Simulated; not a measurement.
# Ir4Ga4, HSE06: a self-consistent calculation at fixed positions

Program: an electronic-structure code (development build), plane waves with its own PAW datasets. The cell is a known structure type with other elements put in, then strained and with its atoms displaced. It was generated, and needn't be a real material.

## Input

Lengths are in Å, energies in eV and positions fractional. Keys for the starting density, mixing and convergence are left out.

```yaml
crystal:
  lattice:
    - [5.732662, 0.005554, -0.024182]
    - [0.00522, 5.378244, 0.007067]
    - [-0.0148, 0.004602, 3.563695]
  atoms:
    - { symbol: Ir, position: [0.180402, 0.038641, 0.260199] }
    - { symbol: Ir, position: [0.801937, 0.004294, 0.761962] }
    - { symbol: Ir, position: [0.671033, 0.491996, 0.764891] }
    - { symbol: Ir, position: [0.315289, 0.507692, 0.262273] }
    - { symbol: Ga, position: [0.624847, 0.218626, 0.234509] }
    - { symbol: Ga, position: [0.400416, 0.81092, 0.760468] }
    - { symbol: Ga, position: [0.078235, 0.327638, 0.708714] }
    - { symbol: Ga, position: [0.900853, 0.693948, 0.234765] }
kpoints:
  mp_grid: { grid: [2, 2, 3], shift: [0, 0, 0] }
magnetization:
  spin_polarized: false
scf:
  occupations: { method: cold, width: 0.0115 }
hamiltonian:
  pseudopotentials: { kind: paw }
  xc: hse06
basis:
  ecutwfc: 420
```

## Result

The hybrid ran on the mesh above. Its free energy and density were then corrected to a 3×4×5 mesh, by adding the change that a PBE run showed between the two meshes.

- Free energy: -62881.6382 eV per cell, -7860.2048 eV per atom (its zero depends on the PAW datasets)
- Valence electrons: 120
- k-points at the start of the run: 8
- Spin: not polarised

Electrons near each atom are the smooth valence density's integral over a sphere (radii in Å: Ir 1.40, Ga 1.40). The spheres may overlap, only waves up to 11 Å⁻¹ are summed, and the values aren't ionic charges.

| Atom | Electrons |
|---|---|
| Ir 1 | 16.38 |
| Ir 2 | 16.50 |
| Ir 3 | 16.65 |
| Ir 4 | 16.54 |
| Ga 5 | 13.24 |
| Ga 6 | 12.80 |
| Ga 7 | 13.01 |
| Ga 8 | 12.70 |

Long-wave Fourier components of the smooth valence density, as its integral over the cell times exp(-iG·r), in electrons:

| h k l | d, Å | Re | Im |
|---|---|---|---|
| 1 0 0 | 5.732 | 0.10 | 2.73 |
| 0 1 0 | 5.378 | -3.14 | -3.83 |
| 1 1 0 | 3.926 | 9.62 | -1.37 |
| 1 -1 0 | 3.918 | 6.55 | 2.74 |
| 0 0 1 | 3.564 | 0.34 | -0.26 |
| 1 0 -1 | 3.038 | 13.0 | 7.21 |
| 1 0 1 | 3.015 | -18.0 | 2.45 |
| 0 1 1 | 2.974 | -1.01 | 3.51 |
| 0 1 -1 | 2.967 | 3.28 | 1.70 |
| 2 0 0 | 2.866 | -15.0 | -2.02 |
| 0 2 0 | 2.689 | 9.12 | -0.44 |
| 1 -1 -1 | 2.647 | 23.5 | 1.17 |
| 1 1 -1 | 2.644 | -21.0 | 2.14 |
| 1 1 1 | 2.634 | 24.9 | 1.21 |

This state isn't known to be the ground state.
